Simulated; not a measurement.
# B2As2, PBE: a self-consistent calculation at fixed positions

Program: an electronic-structure code (development build), plane waves with its own PAW datasets. The cell is strained, with displaced atoms. It was generated, and needn't be a real material.

## Input

Lengths are in Å, energies in eV and positions fractional. Keys for the starting density, mixing and convergence are left out.

```yaml
crystal:
  lattice:
    - [-2.385861, 0.062291, 2.379112]
    - [2.464311, 0.020664, 2.457562]
    - [-0.041627, 4.583222, 0.082955]
  atoms:
    - { symbol: B, position: [0.998924, 0.980261, 0.008737] }
    - { symbol: B, position: [0.4604, 0.51071, 0.558725] }
    - { symbol: As, position: [0.049749, 0.596501, 0.263092] }
    - { symbol: As, position: [0.482131, 0.991523, 0.730817] }
kpoints:
  mp_grid: { grid: [5, 5, 4], shift: [0.0, 0.5, 0.5] }
magnetization:
  spin_polarized: false
scf:
  occupations: { method: fermi_dirac }
  lower_state_search: "off"
hamiltonian:
  pseudopotentials: { kind: paw }
  xc: pbe
basis:
  ecutwfc: 420
```

## Result

- Free energy: -10021.6467 eV per cell, -2505.4117 eV per atom (its zero depends on the PAW datasets)
- Energy extrapolated to zero smearing: -10021.6414 eV per cell
- Valence electrons: 36
- k-points at the start of the run: 50
- Spin: not polarised

Electrons near each atom are the smooth valence density's integral over a sphere (radii in Å: B 1.15, As 1.40). The spheres may overlap, only waves up to 11 Å⁻¹ are summed, and the values aren't ionic charges.

| Atom | Electrons |
|---|---|
| B 1 | 3.19 |
| B 2 | 3.25 |
| As 3 | 14.63 |
| As 4 | 14.79 |

Long-wave Fourier components of the smooth valence density, as its integral over the cell times exp(-iG·r), in electrons:

| h k l | d, Å | Re | Im |
|---|---|---|---|
| 0 0 1 | 4.581 | -2.32 | 0.57 |
| 0 1 0 | 3.480 | 1.90 | 7.14 |
| 1 0 0 | 3.368 | -0.38 | -4.89 |
| 0 1 1 | 2.788 | 6.87 | 16.4 |
| 1 0 1 | 2.763 | 1.07 | -18.3 |
| 0 1 -1 | 2.755 | -2.86 | -17.1 |
| 1 0 -1 | 2.666 | 4.30 | 19.0 |
| 1 -1 0 | 2.424 | -15.0 | -2.84 |
| 1 1 0 | 2.416 | -11.8 | 5.65 |
| 0 0 2 | 2.290 | -14.6 | -1.23 |
| 1 1 1 | 2.169 | 8.77 | -3.07 |
| 1 -1 1 | 2.159 | -0.31 | -0.25 |
| 1 -1 -1 | 2.126 | 3.43 | 0.00 |
| 1 1 -1 | 2.106 | -5.96 | 2.32 |

This state isn't known to be the ground state.
